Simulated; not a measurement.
# Cr4S4, r2SCAN +U: a self-consistent calculation at fixed positions

Program: an electronic-structure code (development build), plane waves with its own PAW datasets. The cell matches entry 9008888 of the Crystallography Open Database, at 1.038 times its volume per atom.

## Input

Lengths are in Å, energies in eV and positions fractional. Keys for the starting density, mixing and convergence are left out.

```yaml
crystal:
  lattice:
    - [1.7455603, 3.02340358, 0.0]
    - [5.23668089, -3.02340358, 0.0]
    - [0.0, 0.0, 5.82595937]
  atoms:
    - { symbol: Cr, position: [0.0, 0.0, 0.0], spin: 3.0 }
    - { symbol: Cr, position: [0.5, 0.5, 0.0], spin: 3.0 }
    - { symbol: Cr, position: [0.0, 0.0, 0.5], spin: 3.0 }
    - { symbol: Cr, position: [0.5, 0.5, 0.5], spin: 3.0 }
    - { symbol: S, position: [0.0, 0.33333, 0.25] }
    - { symbol: S, position: [0.5, 0.83333, 0.25] }
    - { symbol: S, position: [0.499995, 0.166665, 0.75] }
    - { symbol: S, position: [0.999995, 0.666665, 0.75] }
kpoints:
  mp_grid: { grid: [5, 3, 3], shift: [0.0, 0.0, 0.5] }
magnetization:
  spin_polarized: true
scf:
  occupations: { method: methfessel_paxton, width: 0.0205 }
hamiltonian:
  pseudopotentials: { kind: paw }
  xc: r2scan
  hubbard:
    projectors: all-electron-ortho-atomic
    sites: [{ species: Cr, l: d, u_eff: 2.47 }]
basis:
  ecutwfc: 500
```

## Result

- Free energy: -17156.2740 eV per cell, -2144.5343 eV per atom (its zero depends on the PAW datasets)
- Energy extrapolated to zero smearing: -17156.2740 eV per cell
- Valence electrons: 80
- k-points at the start of the run: 12
- Spin: collinear
- Total spin moment of the cell: about 16.0 μB

Electrons near each atom are the smooth valence density's integral over a sphere (radii in Å: Cr 1.40, S 1.32). The spheres may overlap, only waves up to 11 Å⁻¹ are summed, and the values aren't ionic charges. The spin moments are the program's own, from other spheres that don't overlap.

| Atom | Electrons | Spin moment, μB |
|---|---|---|
| Cr 1 | 13.30 | 3.62 |
| Cr 2 | 13.30 | 3.62 |
| Cr 3 | 13.30 | 3.62 |
| Cr 4 | 13.30 | 3.62 |
| S 5 | 5.60 | -0.11 |
| S 6 | 5.60 | -0.11 |
| S 7 | 5.60 | -0.11 |
| S 8 | 5.60 | -0.11 |

Long-wave Fourier components of the smooth valence density, as its integral over the cell times exp(-iG·r), in electrons:

| h k l | d, Å | Re | Im |
|---|---|---|---|
| 1 1 0 | 3.023 | 32.5 | 0.00 |
| 1 -1 0 | 3.023 | 32.5 | 0.00 |
| 0 2 0 | 3.023 | 32.5 | 0.00 |
| 0 0 2 | 2.913 | 26.8 | 0.00 |
| 1 1 1 | 2.684 | -7.44 | 0.00 |
| 1 1 -1 | 2.684 | 7.44 | 0.00 |
| 1 -1 1 | 2.684 | 7.44 | 0.00 |
| 1 -1 -1 | 2.684 | -7.44 | 0.00 |
| 0 2 1 | 2.684 | 7.44 | 0.00 |
| 0 2 -1 | 2.684 | -7.44 | 0.00 |
| 1 1 2 | 2.098 | 30.3 | 0.00 |
| 1 1 -2 | 2.098 | 30.3 | 0.00 |
| 1 -1 2 | 2.098 | 30.3 | 0.00 |
| 1 -1 -2 | 2.098 | 30.3 | 0.00 |

This state isn't known to be the ground state.
